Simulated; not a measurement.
# Ge2BaAl2, PBE: a self-consistent calculation at fixed positions

Program: an electronic-structure code (development build), plane waves with its own PAW datasets. The cell matches entry 1532740 of the Crystallography Open Database, at 0.979 times its volume per atom.

## Input

Lengths are in Å, energies in eV and positions fractional. Keys for the starting density, mixing and convergence are left out.

```yaml
crystal:
  lattice:
    - [0.0, 4.155234, 0.0]
    - [4.155234, 0.0, 0.0]
    - [2.077617, 2.077617, -6.678707]
  atoms:
    - { symbol: Ge, position: [0.36237, 0.36237, 0.27526] }
    - { symbol: Ge, position: [0.63763, 0.63763, 0.72474] }
    - { symbol: Ba, position: [0.0, 0.0, 0.0] }
    - { symbol: Al, position: [0.75, 0.25, 0.5] }
    - { symbol: Al, position: [0.25, 0.75, 0.5] }
kpoints:
  mp_grid: { grid: [5, 5, 3], shift: [0.5, 0.5, 0.5] }
magnetization:
  spin_polarized: false
scf:
  occupations: { method: fermi_dirac }
  lower_state_search: "off"
hamiltonian:
  pseudopotentials: { kind: paw }
  xc: pbe
basis:
  ecutwfc: 420
```

## Result

- Free energy: -15616.4785 eV per cell, -3123.2957 eV per atom (its zero depends on the PAW datasets)
- Energy extrapolated to zero smearing: -15616.4579 eV per cell
- Valence electrons: 44
- k-points at the start of the run: 24
- Spin: not polarised

Electrons near each atom are the smooth valence density's integral over a sphere (radii in Å: Ge 1.40, Ba 1.40, Al 1.40). The spheres may overlap, only waves up to 11 Å⁻¹ are summed, and the values aren't ionic charges.

| Atom | Electrons |
|---|---|
| Ge 1 | 13.14 |
| Ge 2 | 13.14 |
| Ba 3 | 7.33 |
| Al 4 | 2.22 |
| Al 5 | 2.22 |

Long-wave Fourier components of the smooth valence density, as its integral over the cell times exp(-iG·r), in electrons:

| h k l | d, Å | Re | Im |
|---|---|---|---|
| 0 0 1 | 6.679 | -0.66 | 0.00 |
| 0 1 0 | 3.968 | -9.42 | 0.00 |
| 0 1 1 | 3.968 | -9.42 | 0.00 |
| 1 0 0 | 3.968 | -9.42 | 0.00 |
| 1 0 1 | 3.968 | -9.42 | 0.00 |
| 0 0 2 | 3.339 | -14.1 | 0.00 |
| 0 1 2 | 3.038 | 20.2 | 0.00 |
| 0 1 -1 | 3.038 | 20.2 | 0.00 |
| 1 0 2 | 3.038 | 20.2 | 0.00 |
| 1 0 -1 | 3.038 | 20.2 | 0.00 |
| 1 1 1 | 2.938 | 21.6 | 0.00 |
| 1 -1 0 | 2.938 | 21.6 | 0.00 |
| 1 1 0 | 2.689 | 0.39 | 0.00 |
| 1 1 2 | 2.689 | 0.39 | 0.00 |

This state isn't known to be the ground state.
